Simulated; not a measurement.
# Ba2Ti2O6, r2SCAN: a self-consistent calculation at fixed positions

Program: an electronic-structure code (development build), plane waves with its own PAW datasets. The cell matches entry 9016152 of the Crystallography Open Database, at 1.009 times its volume per atom.

## Input

Lengths are in Å, energies in eV and positions fractional. Keys for the starting density, mixing and convergence are left out.

```yaml
crystal:
  lattice:
    - [4.02768632, 4.01624195, 0.0]
    - [0.02284862, 4.02763617, 4.01623192]
    - [4.02768632, 0.01139422, 4.01623192]
  atoms:
    - { symbol: Ba, position: [0.0, 0.0, 0.0] }
    - { symbol: Ba, position: [0.5, 0.5, 0.5] }
    - { symbol: Ti, position: [0.24225, 0.24225, 0.24225] }
    - { symbol: Ti, position: [0.74225, 0.74225, 0.74225] }
    - { symbol: O, position: [0.49985, 0.00875, 0.00875] }
    - { symbol: O, position: [0.99985, 0.50875, 0.50875] }
    - { symbol: O, position: [0.00875, 0.49985, 0.00875] }
    - { symbol: O, position: [0.50875, 0.99985, 0.50875] }
    - { symbol: O, position: [0.00875, 0.00875, 0.49985] }
    - { symbol: O, position: [0.50875, 0.50875, 0.99985] }
kpoints:
  mp_grid: { grid: [4, 4, 4], shift: [0.0, 0.0, 0.0] }
magnetization:
  spin_polarized: true
scf:
  occupations: { method: gaussian, width: 0.2695 }
hamiltonian:
  pseudopotentials: { kind: paw }
  xc: r2scan
basis:
  ecutwfc: 500
```

## Result

- Free energy: -20367.6694 eV per cell, -2036.7669 eV per atom (its zero depends on the PAW datasets)
- Energy extrapolated to zero smearing: -20367.6694 eV per cell
- Valence electrons: 80
- k-points at the start of the run: 13
- Spin: collinear, with every site's spin moment under 0.01 μB

Electrons near each atom are the smooth valence density's integral over a sphere (radii in Å: Ba 1.40, Ti 1.40, O 0.95). The spheres may overlap, only waves up to 11 Å⁻¹ are summed, and the values aren't ionic charges.

| Atom | Electrons |
|---|---|
| Ba 1 | 7.44 |
| Ba 2 | 7.44 |
| Ti 3 | 11.84 |
| Ti 4 | 11.84 |
| O 5 | 5.75 |
| O 6 | 5.75 |
| O 7 | 5.75 |
| O 8 | 5.75 |
| O 9 | 5.75 |
| O 10 | 5.75 |

Long-wave Fourier components of the smooth valence density, as its integral over the cell times exp(-iG·r), in electrons:

| h k l | d, Å | Re | Im |
|---|---|---|---|
| 1 1 0 | 4.016 | -17.0 | -1.74 |
| 0 1 1 | 4.016 | -17.0 | -1.74 |
| 1 0 1 | 4.016 | -17.0 | -1.74 |
| 2 1 1 | 2.844 | 11.0 | 4.67 |
| 1 1 2 | 2.844 | 11.0 | 4.67 |
| 1 2 1 | 2.844 | 11.0 | 4.67 |
| 1 0 -1 | 2.836 | 11.0 | 0.00 |
| 0 1 -1 | 2.836 | 11.0 | 0.00 |
| 1 -1 0 | 2.836 | 11.0 | 0.00 |
| 2 2 2 | 2.325 | 14.3 | -8.19 |
| 0 0 2 | 2.317 | 14.2 | -2.74 |
| 0 2 0 | 2.317 | 14.2 | -2.74 |
| 2 0 0 | 2.317 | 14.2 | -2.74 |
| 2 2 0 | 2.008 | 29.5 | -0.87 |

This state isn't known to be the ground state.
